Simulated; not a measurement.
# Mg3Au3Gd3, r2SCAN: a self-consistent calculation at fixed positions

Program: an electronic-structure code (development build), plane waves with its own PAW datasets. The cell is strained, with displaced atoms. It was generated, and needn't be a real material.

## Input

Lengths are in Å, energies in eV and positions fractional. Keys for the starting density, mixing and convergence are left out.

```yaml
crystal:
  lattice:
    - [3.76439, 6.331398, -0.073528]
    - [-3.786526, 6.344178, -0.18418]
    - [0.060383, -0.081193, 4.157813]
  atoms:
    - { symbol: Mg, position: [0.788912, 0.263213, 0.492196] }
    - { symbol: Mg, position: [0.2184, 0.002807, 0.428174] }
    - { symbol: Mg, position: [0.0273, 0.7832, 0.527283] }
    - { symbol: Au, position: [0.031373, 0.014398, 0.963786] }
    - { symbol: Au, position: [0.34734, 0.348021, 0.520597] }
    - { symbol: Au, position: [0.706826, 0.684494, 0.486562] }
    - { symbol: Gd, position: [0.387824, 0.598218, 0.971691] }
    - { symbol: Gd, position: [0.59327, 0.007516, 0.956813] }
    - { symbol: Gd, position: [0.029553, 0.417766, 0.018212] }
kpoints:
  mp_grid: { grid: [3, 3, 4], shift: [0.5, 0.5, 0.5] }
magnetization:
  spin_polarized: false
scf:
  occupations: { method: fermi_dirac }
  lower_state_search: standard
hamiltonian:
  pseudopotentials: { kind: paw }
  xc: r2scan
basis:
  ecutwfc: 500
```

## Result

- Free energy: -73289.0318 eV per cell, -8143.2258 eV per atom (its zero depends on the PAW datasets)
- Energy extrapolated to zero smearing: -73288.8170 eV per cell
- Valence electrons: 141
- k-points at the start of the run: 18
- Spin: not polarised

Electrons near each atom are the smooth valence density's integral over a sphere (radii in Å: Mg 1.40, Au 1.40, Gd 1.40). The spheres may overlap, only waves up to 11 Å⁻¹ are summed, and the values aren't ionic charges.

| Atom | Electrons |
|---|---|
| Mg 1 | 9.04 |
| Mg 2 | 9.36 |
| Mg 3 | 9.27 |
| Au 4 | 18.19 |
| Au 5 | 18.04 |
| Au 6 | 17.96 |
| Gd 7 | 15.94 |
| Gd 8 | 15.84 |
| Gd 9 | 15.90 |

Long-wave Fourier components of the smooth valence density, as the integral over the cell of the density times exp(-iG·r), in electrons:

| h k l | d, Å | Re | Im |
|---|---|---|---|
| 0 1 0 | 6.492 | -0.24 | 0.45 |
| 1 0 0 | 6.477 | 5.74 | -6.92 |
| 1 1 0 | 6.334 | -0.82 | 2.58 |
| 0 0 1 | 4.154 | 0.45 | 5.80 |
| 1 -1 0 | 3.774 | 18.6 | 8.91 |
| 1 2 0 | 3.689 | 17.8 | -2.40 |
| 2 1 0 | 3.681 | 21.0 | -29.8 |
| 0 1 -1 | 3.573 | 10.6 | -3.94 |
| 1 1 -1 | 3.539 | 15.9 | -5.11 |
| 1 0 1 | 3.504 | 6.19 | -10.1 |
| 1 0 -1 | 3.489 | 6.62 | -4.51 |
| 0 1 1 | 3.429 | 8.79 | 0.21 |
| 1 1 1 | 3.412 | -1.50 | 1.92 |
| 0 2 0 | 3.246 | 13.6 | 2.30 |

This state isn't known to be the ground state. Spin polarisation was switched off, and a magnetic state may lie much lower.
